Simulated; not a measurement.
# Zn2O2, PBEsol: a self-consistent calculation at fixed positions

Program: an electronic-structure code (development build), plane waves with its own PAW datasets. The cell matches entry 2300450 of the Crystallography Open Database, at 1.027 times its volume per atom.

## Input

Lengths are in Å, energies in eV and positions fractional. Keys for the starting density, mixing and convergence are left out.

```yaml
crystal:
  lattice:
    - [1.639191, 2.839149, 0.0]
    - [-1.639181, 2.839149, 0.0]
    - [0.0, 0.0, 5.252271]
  atoms:
    - { symbol: Zn, position: [0.33333, 0.33334, 0.5] }
    - { symbol: Zn, position: [0.66667, 0.66666, 0.0] }
    - { symbol: O, position: [0.66667, 0.66666, 0.37901] }
    - { symbol: O, position: [0.33333, 0.33334, 0.87901] }
kpoints:
  mp_grid: { grid: [6, 6, 4], shift: [0.0, 0.0, 0.5] }
magnetization:
  spin_polarized: false
scf:
  occupations: { method: fermi_dirac, width: 0.0172 }
  lower_state_search: "off"
hamiltonian:
  pseudopotentials: { kind: paw }
  xc: pbesol
basis:
  ecutwfc: 420
```

## Result

- Free energy: -7684.2274 eV per cell, -1921.0569 eV per atom (its zero depends on the PAW datasets)
- Energy extrapolated to zero smearing: -7684.2274 eV per cell
- Valence electrons: 36
- k-points at the start of the run: 14
- Spin: not polarised

Electrons near each atom are the smooth valence density's integral over a sphere (radii in Å: Zn 1.40, O 0.95). The spheres may overlap, only waves up to 11 Å⁻¹ are summed, and the values aren't ionic charges.

| Atom | Electrons |
|---|---|
| Zn 1 | 11.73 |
| Zn 2 | 11.73 |
| O 3 | 5.67 |
| O 4 | 5.67 |

Long-wave Fourier components of the smooth valence density, as its integral over the cell times exp(-iG·r), in electrons:

| h k l | d, Å | Re | Im |
|---|---|---|---|
| 0 1 0 | 2.839 | -12.5 | 0.00 |
| 1 1 0 | 2.839 | -12.5 | 0.00 |
| 1 0 0 | 2.839 | -12.5 | 0.00 |
| 0 0 2 | 2.626 | 16.0 | 8.14 |
| 0 1 1 | 2.498 | 4.63 | 8.23 |
| 0 1 -1 | 2.498 | -4.63 | 8.23 |
| 1 1 1 | 2.498 | -4.63 | -8.23 |
| 1 1 -1 | 2.498 | 4.63 | -8.23 |
| 1 0 1 | 2.498 | 4.63 | 8.23 |
| 1 0 -1 | 2.498 | -4.63 | 8.23 |
| 0 1 2 | 1.928 | -6.42 | -2.80 |
| 0 1 -2 | 1.928 | -6.42 | 2.80 |
| 1 0 2 | 1.928 | -6.42 | -2.80 |
| 1 0 -2 | 1.928 | -6.42 | 2.80 |

This state isn't known to be the ground state.
